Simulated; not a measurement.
# Sn2Cu2As2O2, r2SCAN: a self-consistent calculation at fixed positions

Program: an electronic-structure code (development build), plane waves with its own PAW datasets. The cell is a known structure type with other elements put in, then strained and with its atoms displaced. It was generated, and needn't be a real material.

## Input

Lengths are in Å, energies in eV and positions fractional. Keys for the starting density, mixing and convergence are left out.

```yaml
crystal:
  lattice:
    - [3.960252, 0.009667, -0.004543]
    - [0.009667, 3.900447, 0.005303]
    - [-0.009861, 0.011509, 8.274929]
  atoms:
    - { symbol: Sn, position: [0.281924, 0.254525, 0.662348] }
    - { symbol: Sn, position: [0.754901, 0.773656, 0.339587] }
    - { symbol: Cu, position: [0.770971, 0.244623, 0.99923] }
    - { symbol: Cu, position: [0.266617, 0.709806, 0.015824] }
    - { symbol: As, position: [0.235415, 0.225782, 0.181878] }
    - { symbol: As, position: [0.797591, 0.74268, 0.826464] }
    - { symbol: O, position: [0.743612, 0.25993, 0.495833] }
    - { symbol: O, position: [0.271452, 0.743834, 0.52941] }
kpoints:
  mp_grid: { grid: [5, 5, 2], shift: [0.5, 0.5, 0.0] }
magnetization:
  spin_polarized: false
scf:
  occupations: { method: cold, width: 0.012 }
  lower_state_search: "off"
hamiltonian:
  pseudopotentials: { kind: paw }
  xc: r2scan
basis:
  ecutwfc: 500
```

## Result

- Free energy: -36203.4494 eV per cell, -4525.4312 eV per atom (its zero depends on the PAW datasets)
- Energy extrapolated to zero smearing: -36203.4495 eV per cell
- Valence electrons: 108
- k-points at the start of the run: 26
- Spin: not polarised

Electrons near each atom are the smooth valence density's integral over a sphere (radii in Å: Sn 1.40, Cu 1.40, As 1.40, O 0.95). The spheres may overlap, only waves up to 11 Å⁻¹ are summed, and the values aren't ionic charges.

| Atom | Electrons |
|---|---|
| Sn 1 | 11.99 |
| Sn 2 | 11.95 |
| Cu 3 | 18.69 |
| Cu 4 | 18.70 |
| As 5 | 14.21 |
| As 6 | 14.11 |
| O 7 | 5.59 |
| O 8 | 5.59 |

Long-wave Fourier components of the smooth valence density, as its integral over the cell times exp(-iG·r), in electrons:

| h k l | d, Å | Re | Im |
|---|---|---|---|
| 0 0 1 | 8.275 | 23.7 | -1.05 |
| 0 0 2 | 4.137 | 18.8 | -3.80 |
| 1 0 0 | 3.960 | 2.43 | -0.30 |
| 0 1 0 | 3.900 | -1.60 | -0.48 |
| 1 0 -1 | 3.575 | 8.63 | -0.23 |
| 1 0 1 | 3.569 | -0.56 | 0.24 |
| 0 1 1 | 3.532 | -6.73 | -2.97 |
| 0 1 -1 | 3.524 | 0.78 | 3.00 |
| 1 0 -2 | 2.864 | 31.5 | -2.08 |
| 1 0 2 | 2.857 | -35.2 | 5.45 |
| 0 1 2 | 2.842 | -28.7 | 0.45 |
| 0 1 -2 | 2.834 | 19.5 | -0.54 |
| 1 1 0 | 2.786 | 3.05 | 3.34 |
| 1 -1 0 | 2.772 | -2.01 | 3.31 |

This state isn't known to be the ground state.
